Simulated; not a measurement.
# TeSc, PBEsol with spin-orbit coupling: a self-consistent calculation at fixed positions

Program: an electronic-structure code (development build), plane waves with its own PAW datasets. The cell is a known structure type with other elements put in, at an estimated volume, with no exact symmetry. It was generated, and needn't be a real material.

## Input

Lengths are in Å, energies in eV and positions fractional. Keys for the starting density, mixing and convergence are left out.

```yaml
crystal:
  lattice:
    - [-0.03474057, 2.81360818, 2.83575065]
    - [2.86524908, 0.02294423, 2.77806585]
    - [2.8660357, 2.75671, 0.0221576]
  atoms:
    - { symbol: Te, position: [0.467368, 0.509966, 0.534279] }
    - { symbol: Sc, position: [0.979377, 0.110624, 0.972054] }
kpoints:
  mp_grid: { grid: [5, 6, 6], shift: [0.5, 0.5, 0.5] }
magnetization:
  noncollinear: true
  spin_orbit: true
scf:
  occupations: { method: fermi_dirac }
hamiltonian:
  pseudopotentials: { kind: paw_fr }
  xc: pbesol
basis:
  ecutwfc: 420
```

## Result

- Free energy: -9017.2292 eV per cell, -4508.6146 eV per atom (its zero depends on the PAW datasets)
- Energy extrapolated to zero smearing: -9017.2032 eV per cell
- Valence electrons: 27
- k-points at the start of the run: 90
- Spin: spinor wavefunctions, with every site's spin moment under 0.01 μB

Electrons near each atom are the smooth valence density's integral over a sphere (radii in Å: Te 1.40, Sc 1.40). The spheres may overlap, only waves up to 11 Å⁻¹ are summed, and the values aren't ionic charges.

| Atom | Electrons |
|---|---|
| Te 1 | 14.46 |
| Sc 2 | 9.83 |

Long-wave Fourier components of the smooth valence density, as its integral over the cell times exp(-iG·r), in electrons:

| h k l | d, Å | Re | Im |
|---|---|---|---|
| 1 0 0 | 3.310 | -3.21 | -1.20 |
| 1 1 1 | 3.257 | -3.80 | -1.88 |
| 0 0 1 | 3.220 | -3.16 | 3.35 |
| 0 1 0 | 3.220 | -4.84 | -3.74 |
| 0 1 1 | 2.883 | 14.1 | -5.56 |
| 1 1 0 | 2.795 | 13.7 | -1.96 |
| 1 0 1 | 2.773 | 14.3 | 1.69 |
| 1 0 -1 | 2.019 | 9.65 | 2.29 |
| 1 -1 0 | 2.010 | 8.63 | 4.63 |
| 2 1 1 | 1.997 | 9.80 | -0.25 |
| 1 2 1 | 1.994 | 7.82 | -4.41 |
| 1 1 2 | 1.987 | 9.66 | -2.55 |
| 0 1 -1 | 1.941 | 8.19 | -2.11 |
| 1 -1 -1 | 1.744 | -1.65 | -0.28 |

This state isn't known to be the ground state.
